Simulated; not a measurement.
# PbAs2Sb4, r2SCAN: a self-consistent calculation at fixed positions

Program: an electronic-structure code (development build), plane waves with its own PAW datasets. The cell is a known structure type with other elements put in, at an estimated volume. It was generated, and needn't be a real material.

## Input

Lengths are in Å, energies in eV and positions fractional. Keys for the starting density, mixing and convergence are left out.

```yaml
crystal:
  lattice:
    - [2.749404, 4.762103, 0.0]
    - [-2.749404, 4.762103, 0.0]
    - [-2.749404, 1.587364, 8.808779]
  atoms:
    - { symbol: Pb, position: [0.0, 0.0, 0.0] }
    - { symbol: As, position: [0.08893, 0.82214, 0.26679] }
    - { symbol: As, position: [0.91107, 0.17786, 0.73321] }
    - { symbol: Sb, position: [0.3879, 0.2242, 0.1637] }
    - { symbol: Sb, position: [0.6121, 0.7758, 0.8363] }
    - { symbol: Sb, position: [0.20832, 0.58336, 0.62496] }
    - { symbol: Sb, position: [0.79168, 0.41664, 0.37504] }
kpoints:
  mp_grid: { grid: [4, 4, 2], shift: [0.0, 0.0, 0.0] }
magnetization:
  spin_polarized: false
scf:
  occupations: { method: fermi_dirac, width: 0.0187 }
  lower_state_search: "off"
hamiltonian:
  pseudopotentials: { kind: paw }
  xc: r2scan
basis:
  ecutwfc: 500
```

## Result

- Free energy: -47640.4691 eV per cell, -6805.7813 eV per atom (its zero depends on the PAW datasets)
- Energy extrapolated to zero smearing: -47640.4656 eV per cell
- Valence electrons: 104
- k-points at the start of the run: 14
- Spin: not polarised

Electrons near each atom are the smooth valence density's integral over a sphere (radii in Å: Pb 1.40, As 1.40, Sb 1.40). The spheres may overlap, only waves up to 11 Å⁻¹ are summed, and the values aren't ionic charges.

| Atom | Electrons |
|---|---|
| Pb 1 | 12.29 |
| As 2 | 13.95 |
| As 3 | 13.95 |
| Sb 4 | 12.84 |
| Sb 5 | 12.84 |
| Sb 6 | 12.80 |
| Sb 7 | 12.80 |

Long-wave Fourier components of the smooth valence density, as its integral over the cell times exp(-iG·r), in electrons:

| h k l | d, Å | Re | Im |
|---|---|---|---|
| 0 0 1 | 8.809 | 4.49 | 0.00 |
| 1 1 0 | 4.687 | 19.7 | 0.00 |
| 1 0 0 | 4.687 | 19.7 | 0.00 |
| 0 1 1 | 4.687 | 19.7 | 0.00 |
| 1 1 1 | 4.480 | 4.84 | 0.00 |
| 1 0 -1 | 4.480 | 4.84 | 0.00 |
| 0 1 0 | 4.480 | 4.82 | 0.00 |
| 0 0 2 | 4.404 | -24.3 | 0.00 |
| 1 0 1 | 3.863 | -14.4 | 0.00 |
| 1 1 -1 | 3.863 | -14.4 | 0.00 |
| 0 1 2 | 3.863 | -14.4 | 0.00 |
| 1 0 -2 | 3.538 | 25.6 | 0.00 |
| 1 1 2 | 3.538 | 25.6 | 0.00 |
| 0 1 -1 | 3.538 | 25.6 | 0.00 |

This state isn't known to be the ground state.
